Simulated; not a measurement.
# Cl4Au4, PBE: a self-consistent calculation at fixed positions

Program: an electronic-structure code (development build), plane waves with its own PAW datasets. The cell is a known structure type with other elements put in, at an estimated volume. It was generated, and needn't be a real material.

## Input

Lengths are in Å, energies in eV and positions fractional. Keys for the starting density, mixing and convergence are left out.

```yaml
crystal:
  lattice:
    - [4.139869, 0.0, 0.0]
    - [0.0, 4.139869, 0.0]
    - [0.0, 0.0, 11.704574]
  atoms:
    - { symbol: Cl, position: [0.25, 0.25, 0.157] }
    - { symbol: Cl, position: [0.25, 0.25, 0.657] }
    - { symbol: Cl, position: [0.75, 0.75, 0.343] }
    - { symbol: Cl, position: [0.75, 0.75, 0.843] }
    - { symbol: Au, position: [0.0, 0.0, 0.0] }
    - { symbol: Au, position: [0.5, 0.0, 0.5] }
    - { symbol: Au, position: [0.5, 0.5, 0.0] }
    - { symbol: Au, position: [0.0, 0.5, 0.5] }
kpoints:
  mp_grid: { grid: [4, 4, 2], shift: [0.0, 0.0, 0.5] }
magnetization:
  spin_polarized: false
scf:
  occupations: { method: fermi_dirac }
  lower_state_search: "off"
hamiltonian:
  pseudopotentials: { kind: paw }
  xc: pbe
basis:
  ecutwfc: 420
```

## Result

- Free energy: -56916.8098 eV per cell, -7114.6012 eV per atom (its zero depends on the PAW datasets)
- Energy extrapolated to zero smearing: -56916.8097 eV per cell
- Valence electrons: 104
- k-points at the start of the run: 6
- Spin: not polarised

Electrons near each atom are the smooth valence density's integral over a sphere (radii in Å: Cl 1.28, Au 1.40). The spheres may overlap, only waves up to 11 Å⁻¹ are summed, and the values aren't ionic charges.

| Atom | Electrons |
|---|---|
| Cl 1 | 6.26 |
| Cl 2 | 6.26 |
| Cl 3 | 6.26 |
| Cl 4 | 6.26 |
| Au 5 | 17.86 |
| Au 6 | 17.86 |
| Au 7 | 17.86 |
| Au 8 | 17.86 |

Long-wave Fourier components of the smooth valence density, as its integral over the cell times exp(-iG·r), in electrons:

| h k l | d, Å | Re | Im |
|---|---|---|---|
| 0 0 2 | 5.852 | 56.9 | 0.00 |
| 0 1 2 | 3.380 | -14.6 | 0.00 |
| 0 1 -2 | 3.380 | 14.6 | 0.00 |
| 1 0 2 | 3.380 | -14.6 | 0.00 |
| 1 0 -2 | 3.380 | 14.6 | 0.00 |
| 1 1 0 | 2.927 | -13.1 | 0.00 |
| 1 -1 0 | 2.927 | 13.1 | 0.00 |
| 0 0 4 | 2.926 | 36.5 | 0.00 |
| 1 1 1 | 2.840 | 44.4 | 0.00 |
| 1 1 -1 | 2.840 | 44.4 | 0.00 |
| 1 -1 1 | 2.840 | 44.4 | 0.00 |
| 1 -1 -1 | 2.840 | 44.4 | 0.00 |
| 1 1 2 | 2.618 | 4.35 | 0.00 |
| 1 1 -2 | 2.618 | 4.35 | 0.00 |

This state isn't known to be the ground state.
